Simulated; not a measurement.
# Mn2As2Ge2, revPBE: a self-consistent calculation at fixed positions

Program: an electronic-structure code (development build), plane waves with its own PAW datasets. The cell is a known structure type with other elements put in, then strained and with its atoms displaced. It was generated, and needn't be a real material.

## Input

Lengths are in Å, energies in eV and positions fractional. Keys for the starting density, mixing and convergence are left out.

```yaml
crystal:
  lattice:
    - [4.124597, -0.01165, -0.003504]
    - [-0.01165, 4.072561, 0.020162]
    - [-0.005311, 0.030563, 6.158454]
  atoms:
    - { symbol: Mn, position: [0.026739, 0.040239, 0.030236] }
    - { symbol: Mn, position: [0.563112, 0.424285, 0.96225] }
    - { symbol: As, position: [0.61597, 0.007574, 0.701418] }
    - { symbol: As, position: [0.021277, 0.402517, 0.32433] }
    - { symbol: Ge, position: [0.533456, 0.931944, 0.255823] }
    - { symbol: Ge, position: [0.014881, 0.507602, 0.747252] }
kpoints:
  mp_grid: { grid: [5, 5, 3], shift: [0.5, 0.0, 0.5] }
magnetization:
  spin_polarized: false
scf:
  occupations: { method: fermi_dirac }
  lower_state_search: "off"
hamiltonian:
  pseudopotentials: { kind: paw }
  xc: revpbe
basis:
  ecutwfc: 420
```

## Result

- Free energy: -26120.7098 eV per cell, -4353.4516 eV per atom (its zero depends on the PAW datasets)
- Energy extrapolated to zero smearing: -26120.5848 eV per cell
- Valence electrons: 88
- k-points at the start of the run: 38
- Spin: not polarised

Electrons near each atom are the smooth valence density's integral over a sphere (radii in Å: Mn 1.40, As 1.40, Ge 1.40). The spheres may overlap, only waves up to 11 Å⁻¹ are summed, and the values aren't ionic charges.

| Atom | Electrons |
|---|---|
| Mn 1 | 14.72 |
| Mn 2 | 14.71 |
| As 3 | 14.08 |
| As 4 | 13.98 |
| Ge 5 | 12.87 |
| Ge 6 | 13.08 |

Long-wave Fourier components of the smooth valence density, as its integral over the cell times exp(-iG·r), in electrons:

| h k l | d, Å | Re | Im |
|---|---|---|---|
| 0 0 1 | 6.158 | 15.9 | 1.46 |
| 1 0 0 | 4.125 | 3.88 | 10.3 |
| 0 1 0 | 4.072 | 2.10 | -10.8 |
| 1 0 -1 | 3.430 | 5.07 | 2.35 |
| 1 0 1 | 3.424 | -7.83 | -0.68 |
| 0 1 1 | 3.412 | 0.97 | -11.0 |
| 0 1 -1 | 3.381 | 2.12 | 0.86 |
| 0 0 2 | 3.079 | -14.7 | 3.65 |
| 1 -1 0 | 2.906 | -15.2 | 12.0 |
| 1 1 0 | 2.890 | -14.7 | -1.72 |
| 1 -1 -1 | 2.637 | 13.9 | -8.08 |
| 1 1 1 | 2.622 | 9.81 | -1.60 |
| 1 -1 1 | 2.620 | 27.5 | -13.8 |
| 1 1 -1 | 2.610 | 37.5 | -4.57 |

This state isn't known to be the ground state.
